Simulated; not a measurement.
# B2Lu, r2SCAN with spin-orbit coupling: a self-consistent calculation at fixed positions

Program: an electronic-structure code (development build), plane waves with its own PAW datasets. The cell is a known structure type with other elements put in, at an estimated volume. It was generated, and needn't be a real material.

## Input

Lengths are in Å, energies in eV and positions fractional. Keys for the starting density, mixing and convergence are left out.

```yaml
crystal:
  lattice:
    - [1.6135, 2.794663, 0.0]
    - [-1.6135, 2.794663, 0.0]
    - [0.0, 0.0, 3.739715]
  atoms:
    - { symbol: B, position: [0.3333, 0.3334, 0.5] }
    - { symbol: B, position: [0.6666, 0.6667, 0.5] }
    - { symbol: Lu, position: [0.0, 0.0, 0.0] }
kpoints:
  mp_grid: { grid: [6, 6, 5], shift: [0.0, 0.0, 0.0] }
magnetization:
  noncollinear: true
  spin_orbit: true
scf:
  occupations: { method: gaussian, width: 0.0489 }
hamiltonian:
  pseudopotentials: { kind: paw_fr }
  xc: r2scan
basis:
  ecutwfc: 500
```

## Result

- Free energy: -15034.3107 eV per cell, -5011.4369 eV per atom (its zero depends on the PAW datasets)
- Energy extrapolated to zero smearing: -15034.3100 eV per cell
- Valence electrons: 31
- k-points at the start of the run: 39
- Spin: spinor wavefunctions, with every site's spin moment under 0.01 μB

Electrons near each atom are the smooth valence density's integral over a sphere (radii in Å: B 1.15, Lu 1.40). The spheres may overlap, only waves up to 11 Å⁻¹ are summed, and the values aren't ionic charges.

| Atom | Electrons |
|---|---|
| B 1 | 3.07 |
| B 2 | 3.07 |
| Lu 3 | 23.18 |

Long-wave Fourier components of the smooth valence density, as its integral over the cell times exp(-iG·r), in electrons:

| h k l | d, Å | Re | Im |
|---|---|---|---|
| 0 0 1 | 3.740 | 15.6 | 0.00 |
| 0 1 0 | 2.795 | 15.2 | 0.00 |
| 1 0 0 | 2.795 | 15.2 | 0.00 |
| 1 1 0 | 2.795 | 15.2 | 0.00 |
| 0 1 1 | 2.239 | 14.7 | 0.00 |
| 0 1 -1 | 2.239 | 14.7 | 0.00 |
| 1 0 1 | 2.239 | 14.7 | 0.00 |
| 1 0 -1 | 2.239 | 14.7 | 0.00 |
| 1 1 1 | 2.239 | 14.7 | 0.00 |
| 1 1 -1 | 2.239 | 14.7 | 0.00 |
| 0 0 2 | 1.870 | 12.3 | 0.00 |
| 1 -1 0 | 1.613 | 9.76 | 0.00 |
| 2 1 0 | 1.613 | 9.76 | 0.00 |
| 1 2 0 | 1.613 | 9.76 | 0.00 |

This state isn't known to be the ground state.
